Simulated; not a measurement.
# Tl2S4Bi2, BLYP: a self-consistent calculation at fixed positions

Program: an electronic-structure code (development build), plane waves with its own PAW datasets. The cell is a known structure type with other elements put in, at an estimated volume. It was generated, and needn't be a real material.

## Input

Lengths are in Å, energies in eV and positions fractional. Keys for the starting density, mixing and convergence are left out.

```yaml
crystal:
  lattice:
    - [0.0, 0.0, 6.572056]
    - [4.224299, -4.224299, 3.286028]
    - [4.224299, 4.224299, -3.286028]
  atoms:
    - { symbol: Tl, position: [0.25, 0.0, 0.0] }
    - { symbol: Tl, position: [0.75, 0.0, 0.0] }
    - { symbol: S, position: [0.6667, 0.5, 0.8334] }
    - { symbol: S, position: [0.1667, 0.1666, 0.5] }
    - { symbol: S, position: [0.3333, 0.5, 0.1666] }
    - { symbol: S, position: [0.8333, 0.8334, 0.5] }
    - { symbol: Bi, position: [0.75, 0.5, 0.5] }
    - { symbol: Bi, position: [0.25, 0.5, 0.5] }
kpoints:
  mp_grid: { grid: [4, 3, 3], shift: [0.0, 0.0, 0.0] }
magnetization:
  spin_polarized: false
scf:
  occupations: { method: methfessel_paxton, width: 0.0105 }
  lower_state_search: "off"
hamiltonian:
  pseudopotentials: { kind: paw }
  xc: blyp
basis:
  ecutwfc: 420
```

## Result

- Free energy: -51421.8583 eV per cell, -6427.7323 eV per atom (its zero depends on the PAW datasets)
- Energy extrapolated to zero smearing: -51421.8583 eV per cell
- Valence electrons: 80
- k-points at the start of the run: 14
- Spin: not polarised

Electrons near each atom are the smooth valence density's integral over a sphere (radii in Å: Tl 1.40, S 1.32, Bi 1.40). The spheres may overlap, only waves up to 11 Å⁻¹ are summed, and the values aren't ionic charges.

| Atom | Electrons |
|---|---|
| Tl 1 | 11.13 |
| Tl 2 | 11.13 |
| S 3 | 5.31 |
| S 4 | 5.31 |
| S 5 | 5.31 |
| S 6 | 5.31 |
| Bi 7 | 12.87 |
| Bi 8 | 12.87 |

Long-wave Fourier components of the smooth valence density, as its integral over the cell times exp(-iG·r), in electrons:

| h k l | d, Å | Re | Im |
|---|---|---|---|
| 0 0 1 | 5.974 | -8.08 | 0.00 |
| 0 1 0 | 5.974 | -8.08 | 0.00 |
| 0 1 1 | 4.224 | 30.9 | 0.00 |
| 0 1 -1 | 4.224 | 30.9 | 0.00 |
| 2 1 -1 | 3.286 | -19.9 | 0.00 |
| 1 0 1 | 3.276 | -9.29 | 0.00 |
| 1 0 -2 | 3.276 | 9.29 | 0.00 |
| 1 1 1 | 3.276 | 9.29 | 0.00 |
| 1 1 -2 | 3.276 | -9.29 | 0.00 |
| 1 2 0 | 3.276 | -9.29 | 0.00 |
| 1 2 -1 | 3.276 | 9.29 | 0.00 |
| 1 -1 0 | 3.276 | 9.29 | 0.00 |
| 1 -1 -1 | 3.276 | -9.29 | 0.00 |
| 0 0 2 | 2.987 | 32.0 | 0.00 |

This state isn't known to be the ground state.
